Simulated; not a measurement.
# In6Er2, a composed functional: a self-consistent calculation at fixed positions

Program: an electronic-structure code (development build), plane waves with its own PAW datasets. The cell is strained, with displaced atoms. It was generated, and needn't be a real material.

## Input

Lengths are in Å, energies in eV and positions fractional. Keys for the starting density, mixing and convergence are left out.

```yaml
crystal:
  lattice:
    - [9.651003, 0.00398, -0.049505]
    - [0.00199, 4.595973, 0.136493]
    - [-0.024752, 0.136493, 4.517307]
  atoms:
    - { symbol: In, position: [0.034737, 0.442317, 0.449036] }
    - { symbol: In, position: [0.456119, 0.435069, 0.477289] }
    - { symbol: In, position: [0.26771, 0.067376, 0.437453] }
    - { symbol: In, position: [0.74235, 0.001289, 0.551384] }
    - { symbol: In, position: [0.243232, 0.48575, 0.977921] }
    - { symbol: In, position: [0.766004, 0.504815, 0.062478] }
    - { symbol: Er, position: [0.991432, 0.048048, 0.068938] }
    - { symbol: Er, position: [0.507192, 0.981125, 0.998679] }
kpoints:
  mp_grid: { grid: [2, 4, 4], shift: [0.0, 0.0, 0.5] }
magnetization:
  spin_polarized: false
scf:
  occupations: { method: fermi_dirac }
  lower_state_search: "off"
hamiltonian:
  pseudopotentials: { kind: paw }
  xc:
    exchange: { pbe: { weight: 1.0, kappa: 1.299, mu: 0.1587 } }
    correlation: lyp
basis:
  ecutwfc: 420
```

## Result

- Free energy: -57284.6210 eV per cell, -7160.5776 eV per atom (its zero depends on the PAW datasets)
- Energy extrapolated to zero smearing: -57284.0656 eV per cell
- Valence electrons: 122
- k-points at the start of the run: 16
- Spin: not polarised

Electrons near each atom are the smooth valence density's integral over a sphere (radii in Å: In 1.40, Er 1.40). The spheres may overlap, only waves up to 11 Å⁻¹ are summed, and the values aren't ionic charges.

| Atom | Electrons |
|---|---|
| In 1 | 11.66 |
| In 2 | 11.66 |
| In 3 | 11.72 |
| In 4 | 11.49 |
| In 5 | 11.58 |
| In 6 | 11.49 |
| Er 7 | 20.15 |
| Er 8 | 20.04 |

Long-wave Fourier components of the smooth valence density, as its integral over the cell times exp(-iG·r), in electrons:

| h k l | d, Å | Re | Im |
|---|---|---|---|
| 1 0 0 | 9.651 | -0.03 | -3.86 |
| 2 0 0 | 4.825 | 13.9 | 3.80 |
| 0 1 0 | 4.590 | 15.5 | -15.6 |
| 0 0 1 | 4.511 | 15.1 | -15.0 |
| 1 1 0 | 4.147 | -10.2 | 0.41 |
| 1 -1 0 | 4.143 | 2.77 | 13.3 |
| 1 0 -1 | 4.104 | 3.69 | 14.2 |
| 1 0 1 | 4.070 | -0.99 | -3.87 |
| 2 1 0 | 3.328 | 19.0 | -4.99 |
| 2 -1 0 | 3.323 | 15.4 | 3.81 |
| 0 1 1 | 3.318 | 8.55 | 5.46 |
| 2 0 -1 | 3.313 | 12.9 | 6.35 |
| 2 0 1 | 3.278 | 16.7 | -8.18 |
| 3 0 0 | 3.217 | 1.26 | -6.35 |

This state isn't known to be the ground state.
